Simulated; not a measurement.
# GaV4Ge8, r2SCAN +U: a self-consistent calculation at fixed positions

Program: an electronic-structure code (development build), plane waves with its own PAW datasets. The cell is a known structure type with other elements put in, at an estimated volume. It was generated, and needn't be a real material.

## Input

Lengths are in Å, energies in eV and positions fractional. Keys for the starting density, mixing and convergence are left out.

```yaml
crystal:
  lattice:
    - [0.0, 4.630825, 4.630825]
    - [4.630825, 0.0, 4.630825]
    - [4.630825, 4.630825, 0.0]
  atoms:
    - { symbol: Ga, position: [0.0, 0.0, 0.0] }
    - { symbol: V, position: [0.6034, 0.6034, 0.6034] }
    - { symbol: V, position: [0.1898, 0.6034, 0.6034] }
    - { symbol: V, position: [0.6034, 0.6034, 0.1898] }
    - { symbol: V, position: [0.6034, 0.1898, 0.6034] }
    - { symbol: Ge, position: [0.3678, 0.3678, 0.3678] }
    - { symbol: Ge, position: [0.8966, 0.3678, 0.3678] }
    - { symbol: Ge, position: [0.3678, 0.3678, 0.8966] }
    - { symbol: Ge, position: [0.3678, 0.8966, 0.3678] }
    - { symbol: Ge, position: [0.8637, 0.8637, 0.8637] }
    - { symbol: Ge, position: [0.4089, 0.8637, 0.8637] }
    - { symbol: Ge, position: [0.8637, 0.8637, 0.4089] }
    - { symbol: Ge, position: [0.8637, 0.4089, 0.8637] }
kpoints:
  mp_grid: { grid: [4, 4, 4], shift: [0.0, 0.0, 0.0] }
magnetization:
  spin_polarized: false
scf:
  occupations: { method: fermi_dirac, width: 0.0321 }
  lower_state_search: "off"
hamiltonian:
  pseudopotentials: { kind: paw }
  xc: r2scan
  hubbard:
    projectors: all-electron-ortho-atomic
    sites: [{ species: V, l: d, u_eff: 1.95 }]
basis:
  ecutwfc: 500
```

## Result

- Free energy: -49859.6518 eV per cell, -3835.3578 eV per atom (its zero depends on the PAW datasets)
- Energy extrapolated to zero smearing: -49859.6445 eV per cell
- Valence electrons: 177
- k-points at the start of the run: 8
- Spin: not polarised

Electrons near each atom are the smooth valence density's integral over a sphere (radii in Å: Ga 1.40, V 1.40, Ge 1.40). The spheres may overlap, only waves up to 11 Å⁻¹ are summed, and the values aren't ionic charges.

| Atom | Electrons |
|---|---|
| Ga 1 | 13.06 |
| V 2 | 13.12 |
| V 3 | 13.12 |
| V 4 | 13.12 |
| V 5 | 13.12 |
| Ge 6 | 13.49 |
| Ge 7 | 13.49 |
| Ge 8 | 13.49 |
| Ge 9 | 13.49 |
| Ge 10 | 13.33 |
| Ge 11 | 13.33 |
| Ge 12 | 13.33 |
| Ge 13 | 13.33 |

Eigenvalues of the Hubbard occupation matrices (for one spin):

- V 2 3d: 0.29 0.32 0.32 0.59 0.59
- V 3 3d: 0.29 0.32 0.32 0.59 0.59
- V 4 3d: 0.29 0.32 0.32 0.59 0.59
- V 5 3d: 0.29 0.32 0.32 0.59 0.59

Long-wave Fourier components of the smooth valence density, as its integral over the cell times exp(-iG·r), in electrons:

| h k l | d, Å | Re | Im |
|---|---|---|---|
| 0 0 1 | 5.347 | -12.4 | 11.3 |
| 0 1 0 | 5.347 | -12.4 | 11.3 |
| 1 0 0 | 5.347 | -12.4 | 11.3 |
| 1 1 1 | 5.347 | -12.4 | -11.3 |
| 0 1 1 | 4.631 | 11.7 | 0.00 |
| 1 0 1 | 4.631 | 11.7 | 0.00 |
| 1 1 0 | 4.631 | 11.7 | 0.00 |
| 0 1 -1 | 3.275 | 13.3 | 0.00 |
| 1 0 -1 | 3.275 | 13.3 | 0.00 |
| 1 1 2 | 3.275 | 13.3 | 0.00 |
| 1 2 1 | 3.275 | 13.3 | 0.00 |
| 1 -1 0 | 3.275 | 13.3 | 0.00 |
| 2 1 1 | 3.275 | 13.3 | 0.00 |
| 0 1 2 | 2.792 | 16.2 | 10.0 |

This state isn't known to be the ground state.
